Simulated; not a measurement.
# Ni4Dy2, PBE +U with spin-orbit coupling: a self-consistent calculation at fixed positions

Program: an electronic-structure code (development build), plane waves with its own PAW datasets. The cell is a known structure type with other elements put in, then strained and with its atoms displaced. It was generated, and needn't be a real material.

## Input

Lengths are in Å, energies in eV and positions fractional. Keys for the starting density, mixing and convergence are left out.

```yaml
crystal:
  lattice:
    - [-0.113078, 3.745378, 3.78739]
    - [3.464031, 0.093163, 3.581149]
    - [3.581224, 3.656331, -0.02403]
  atoms:
    - { symbol: Ni, position: [0.644453, 0.60276, 0.630872] }
    - { symbol: Ni, position: [0.079824, 0.644794, 0.647962] }
    - { symbol: Ni, position: [0.627444, 0.64517, 0.137282] }
    - { symbol: Ni, position: [0.608605, 0.085927, 0.657942] }
    - { symbol: Dy, position: [0.991217, 0.985991, 0.003992] }
    - { symbol: Dy, position: [0.249389, 0.251381, 0.227369] }
kpoints:
  mp_grid: { grid: [4, 5, 4], shift: [0.0, 0.0, 0.5] }
magnetization:
  noncollinear: true
  spin_orbit: true
scf:
  occupations: { method: fermi_dirac }
hamiltonian:
  pseudopotentials: { kind: paw_fr }
  xc: pbe
  hubbard:
    projectors: all-electron-ortho-atomic
    sites: [{ species: Ni, l: d, u_eff: 7.76 }]
basis:
  ecutwfc: 420
```

## Result

- Free energy: -44577.5389 eV per cell, -7429.5898 eV per atom (its zero depends on the PAW datasets)
- Energy extrapolated to zero smearing: -44577.0008 eV per cell
- Valence electrons: 112
- k-points at the start of the run: 40
- Spin: spinor wavefunctions, with every site's spin moment under 0.01 μB

Electrons near each atom are the smooth valence density's integral over a sphere (radii in Å: Ni 1.38, Dy 1.40). The spheres may overlap, only waves up to 11 Å⁻¹ are summed, and the values aren't ionic charges.

| Atom | Electrons |
|---|---|
| Ni 1 | 17.75 |
| Ni 2 | 17.75 |
| Ni 3 | 17.78 |
| Ni 4 | 17.79 |
| Dy 5 | 17.96 |
| Dy 6 | 17.93 |

Eigenvalues of the Hubbard occupation matrices (spin and orbital together):

- Ni 1 3d: 0.89 0.89 0.90 0.90 0.91 0.91 0.93 0.93 0.94 0.94
- Ni 2 3d: 0.89 0.89 0.90 0.90 0.91 0.91 0.93 0.93 0.93 0.93
- Ni 3 3d: 0.89 0.89 0.90 0.90 0.91 0.91 0.93 0.93 0.94 0.94
- Ni 4 3d: 0.89 0.89 0.90 0.90 0.92 0.92 0.93 0.93 0.94 0.94

Long-wave Fourier components of the smooth valence density, as its integral over the cell times exp(-iG·r), in electrons:

| h k l | d, Å | Re | Im |
|---|---|---|---|
| 1 0 0 | 4.360 | -3.47 | 11.4 |
| 0 0 1 | 4.225 | -0.82 | 9.61 |
| 1 1 1 | 4.183 | -9.07 | -4.23 |
| 0 1 0 | 4.046 | -3.17 | 12.0 |
| 1 1 0 | 3.687 | -9.51 | 1.20 |
| 1 0 1 | 3.651 | -4.45 | -1.60 |
| 0 1 1 | 3.574 | 0.15 | -0.69 |
| 2 1 1 | 2.661 | 22.7 | 1.76 |
| 1 0 -1 | 2.651 | 23.4 | -3.97 |
| 1 1 2 | 2.558 | 22.2 | 6.06 |
| 1 -1 0 | 2.550 | 22.8 | -5.29 |
| 0 1 -1 | 2.532 | 23.0 | -2.81 |
| 1 2 1 | 2.489 | 21.6 | -8.12 |
| 2 1 0 | 2.287 | 28.6 | 26.3 |

A later search on this cell and these settings reached a state 1268 meV per atom lower, so the state above isn't the ground state. An open f shell has many self-consistent states, and a run often ends in a higher one.
